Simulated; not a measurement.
# Ca4Sr4Ge3, r2SCAN: a self-consistent calculation at fixed positions

Program: an electronic-structure code (development build), plane waves with its own PAW datasets. The cell is a crystal's, with a point defect. It was generated, and needn't be a real material.

## Input

Lengths are in Å, energies in eV and positions fractional. Keys for the starting density, mixing and convergence are left out.

```yaml
crystal:
  lattice:
    - [8.330739, 0.045088, 0.012297]
    - [0.027467, 5.021702, -0.011721]
    - [0.013902, -0.021751, 9.375048]
  atoms:
    - { symbol: Ca, position: [0.170956, 0.20586, 0.057704] }
    - { symbol: Ca, position: [0.331819, 0.731189, 0.617178] }
    - { symbol: Ca, position: [0.633998, 0.316193, 0.428509] }
    - { symbol: Ca, position: [0.891361, 0.777743, 0.965586] }
    - { symbol: Sr, position: [0.055878, 0.228991, 0.663836] }
    - { symbol: Sr, position: [0.43765, 0.728507, 0.211849] }
    - { symbol: Sr, position: [0.528499, 0.306601, 0.820055] }
    - { symbol: Sr, position: [0.95832, 0.646688, 0.306812] }
    - { symbol: Ge, position: [0.260677, 0.242152, 0.379698] }
    - { symbol: Ge, position: [0.703362, 0.285052, 0.153964] }
    - { symbol: Ge, position: [0.756724, 0.670472, 0.631676] }
kpoints:
  mp_grid: { grid: [2, 4, 2], shift: [0.0, 0.5, 0.5] }
magnetization:
  spin_polarized: false
scf:
  occupations: { method: fermi_dirac }
  lower_state_search: "off"
hamiltonian:
  pseudopotentials: { kind: paw }
  xc: r2scan
basis:
  ecutwfc: 500
```

## Result

- Free energy: -34418.4507 eV per cell, -3128.9501 eV per atom (its zero depends on the PAW datasets)
- Energy extrapolated to zero smearing: -34418.3575 eV per cell
- Valence electrons: 122
- k-points at the start of the run: 8
- Spin: not polarised

Electrons near each atom are the smooth valence density's integral over a sphere (radii in Å: Ca 1.40, Sr 1.40, Ge 1.40). The spheres may overlap, only waves up to 11 Å⁻¹ are summed, and the values aren't ionic charges.

| Atom | Electrons |
|---|---|
| Ca 1 | 8.38 |
| Ca 2 | 8.36 |
| Ca 3 | 8.55 |
| Ca 4 | 8.32 |
| Sr 5 | 8.03 |
| Sr 6 | 8.02 |
| Sr 7 | 7.98 |
| Sr 8 | 8.02 |
| Ge 9 | 12.86 |
| Ge 10 | 12.89 |
| Ge 11 | 12.80 |

Long-wave Fourier components of the smooth valence density, as its integral over the cell times exp(-iG·r), in electrons:

| h k l | d, Å | Re | Im |
|---|---|---|---|
| 0 0 1 | 9.375 | -10.6 | -10.9 |
| 1 0 0 | 8.330 | -3.34 | 6.91 |
| 1 0 1 | 6.236 | 0.53 | 9.12 |
| 1 0 -1 | 6.218 | 8.89 | 3.21 |
| 0 1 0 | 5.021 | -15.4 | -13.7 |
| 0 0 2 | 4.688 | -5.71 | -13.9 |
| 0 1 -1 | 4.435 | 22.4 | -4.36 |
| 0 1 1 | 4.418 | -6.39 | -2.16 |
| 1 1 0 | 4.321 | -5.63 | -5.71 |
| 1 -1 0 | 4.280 | 14.9 | -18.9 |
| 2 0 0 | 4.165 | -19.0 | -2.69 |
| 1 0 2 | 4.090 | 19.4 | -3.89 |
| 1 0 -2 | 4.080 | -5.52 | -0.72 |
| 1 1 -1 | 3.928 | 4.71 | 11.2 |

This state isn't known to be the ground state.
